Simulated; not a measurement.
# Al11Mn4, PBE: a self-consistent calculation at fixed positions

Program: an electronic-structure code (development build), plane waves with its own PAW datasets. The cell is strained, with displaced atoms. It was generated, and needn't be a real material.

## Input

Lengths are in Å, energies in eV and positions fractional. Keys for the starting density, mixing and convergence are left out.

```yaml
crystal:
  lattice:
    - [5.038218, 0.036444, 0.036944]
    - [-2.222962, 8.581667, 0.025055]
    - [-0.872996, -0.17088, 4.934355]
  atoms:
    - { symbol: Al, position: [0.699059, 0.371395, 0.182096] }
    - { symbol: Al, position: [0.345384, 0.655512, 0.848754] }
    - { symbol: Al, position: [0.017179, 0.977762, 0.004852] }
    - { symbol: Al, position: [0.919611, 0.125227, 0.469009] }
    - { symbol: Al, position: [0.109088, 0.886837, 0.499227] }
    - { symbol: Mn, position: [0.868088, 0.392955, 0.687647] }
    - { symbol: Mn, position: [0.124234, 0.594138, 0.301823] }
    - { symbol: Al, position: [0.203227, 0.315407, 0.07647] }
    - { symbol: Al, position: [0.834465, 0.659044, 0.953135] }
    - { symbol: Al, position: [0.534528, 0.114517, 0.876512] }
    - { symbol: Al, position: [0.427251, 0.846764, 0.158651] }
    - { symbol: Mn, position: [0.388611, 0.129772, 0.336843] }
    - { symbol: Mn, position: [0.636899, 0.884156, 0.656704] }
    - { symbol: Al, position: [0.358865, 0.381644, 0.594178] }
    - { symbol: Al, position: [0.625701, 0.635721, 0.441648] }
kpoints:
  mp_grid: { grid: [4, 2, 4], shift: [0.5, 0.0, 0.5] }
magnetization:
  spin_polarized: false
scf:
  occupations: { method: fermi_dirac }
  lower_state_search: "off"
hamiltonian:
  pseudopotentials: { kind: paw }
  xc: pbe
basis:
  ecutwfc: 420
```

## Result

- Free energy: -21509.0248 eV per cell, -1433.9350 eV per atom (its zero depends on the PAW datasets)
- Energy extrapolated to zero smearing: -21508.8814 eV per cell
- Valence electrons: 93
- k-points at the start of the run: 16
- Spin: not polarised

Electrons near each atom are the smooth valence density's integral over a sphere (radii in Å: Al 1.40, Mn 1.40). The spheres may overlap, only waves up to 11 Å⁻¹ are summed, and the values aren't ionic charges.

| Atom | Electrons |
|---|---|
| Al 1 | 2.47 |
| Al 2 | 2.51 |
| Al 3 | 2.44 |
| Al 4 | 2.30 |
| Al 5 | 2.39 |
| Mn 6 | 14.59 |
| Mn 7 | 14.80 |
| Al 8 | 2.42 |
| Al 9 | 2.51 |
| Al 10 | 2.25 |
| Al 11 | 2.53 |
| Mn 12 | 14.98 |
| Mn 13 | 14.95 |
| Al 14 | 2.44 |
| Al 15 | 2.50 |

Long-wave Fourier components of the smooth valence density, as its integral over the cell times exp(-iG·r), in electrons:

| h k l | d, Å | Re | Im |
|---|---|---|---|
| 0 1 0 | 8.594 | -2.09 | -0.97 |
| 0 0 1 | 4.941 | -20.9 | -1.36 |
| 1 0 0 | 4.816 | -1.50 | 1.06 |
| 1 -1 0 | 4.724 | -22.5 | 0.04 |
| 0 1 -1 | 4.338 | -0.99 | 0.01 |
| 0 2 0 | 4.297 | 7.22 | 0.70 |
| 0 1 1 | 4.232 | -3.73 | 2.26 |
| 1 1 0 | 3.821 | -24.7 | 1.87 |
| 1 0 -1 | 3.783 | 31.8 | -2.19 |
| 1 -1 -1 | 3.703 | 22.8 | -2.13 |
| 1 -2 0 | 3.686 | 35.1 | -0.96 |
| 0 2 -1 | 3.289 | 33.3 | -1.61 |
| 1 1 -1 | 3.263 | -7.20 | -1.88 |
| 0 2 1 | 3.198 | -39.0 | -1.12 |

This state isn't known to be the ground state.
